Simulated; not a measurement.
# Ag2O2Ni, PBE: a self-consistent calculation at fixed positions

Program: an electronic-structure code (development build), plane waves with its own PAW datasets. The cell is a slab in vacuum. It was generated, and needn't be a real material.

## Input

Lengths are in Å, energies in eV and positions fractional. Keys for the starting density, mixing and convergence are left out.

```yaml
crystal:
  lattice:
    - [2.957389, 0.0, 0.0]
    - [-1.472765, -2.550547, 0.0]
    - [0.0, 0.0, 20.267177]
  atoms:
    - { symbol: Ag, position: [0.804298, 0.173712, 0.057799] }
    - { symbol: Ag, position: [0.455699, 0.540164, 0.34422] }
    - { symbol: O, position: [0.818251, 0.213224, 0.253275] }
    - { symbol: O, position: [0.458255, 0.508587, 0.149284] }
    - { symbol: Ni, position: [0.160811, 0.868616, 0.201555] }
kpoints:
  mp_grid: { grid: [7, 7, 1], shift: [0.5, 0.0, 0.0] }
magnetization:
  spin_polarized: false
scf:
  occupations: { method: fermi_dirac, width: 0.0161 }
  lower_state_search: "off"
hamiltonian:
  pseudopotentials: { kind: paw }
  xc: pbe
basis:
  ecutwfc: 420
```

## Result

- Free energy: -22151.7260 eV per cell, -4430.3452 eV per atom (its zero depends on the PAW datasets)
- Energy extrapolated to zero smearing: -22151.7243 eV per cell
- Valence electrons: 68
- k-points at the start of the run: 25
- Spin: not polarised

Electrons near each atom are the smooth valence density's integral over a sphere (radii in Å: Ag 1.40, O 0.95, Ni 1.38). The spheres may overlap, only waves up to 11 Å⁻¹ are summed, and the values aren't ionic charges.

| Atom | Electrons |
|---|---|
| Ag 1 | 17.90 |
| Ag 2 | 17.91 |
| O 3 | 5.56 |
| O 4 | 5.56 |
| Ni 5 | 18.10 |

Long-wave Fourier components of the smooth valence density, as the integral over the cell of the density times exp(-iG·r), in electrons:

| h k l | d, Å | Re | Im |
|---|---|---|---|
| 0 0 1 | 20.267 | 15.8 | -50.1 |
| 0 0 2 | 10.134 | -15.1 | -10.5 |
| 0 0 3 | 6.756 | 6.71 | -4.82 |
| 0 0 4 | 5.067 | -3.21 | -9.79 |
| 0 0 5 | 4.053 | 8.13 | -0.51 |
| 0 0 6 | 3.378 | 7.37 | -26.9 |
| 0 0 7 | 2.895 | -27.0 | -17.5 |
| 1 0 0 | 2.561 | -2.50 | -0.56 |
| 1 -1 0 | 2.556 | -0.62 | 5.34 |
| 0 1 0 | 2.550 | -0.20 | -1.52 |
| 1 0 1 | 2.541 | 2.99 | 10.2 |
| 1 0 -1 | 2.541 | 15.2 | 4.97 |
| 1 -1 1 | 2.536 | -11.6 | -0.52 |
| 1 -1 -1 | 2.536 | -10.5 | 3.54 |

This state isn't known to be the ground state. Spin polarisation was switched off, and a magnetic state may lie much lower.
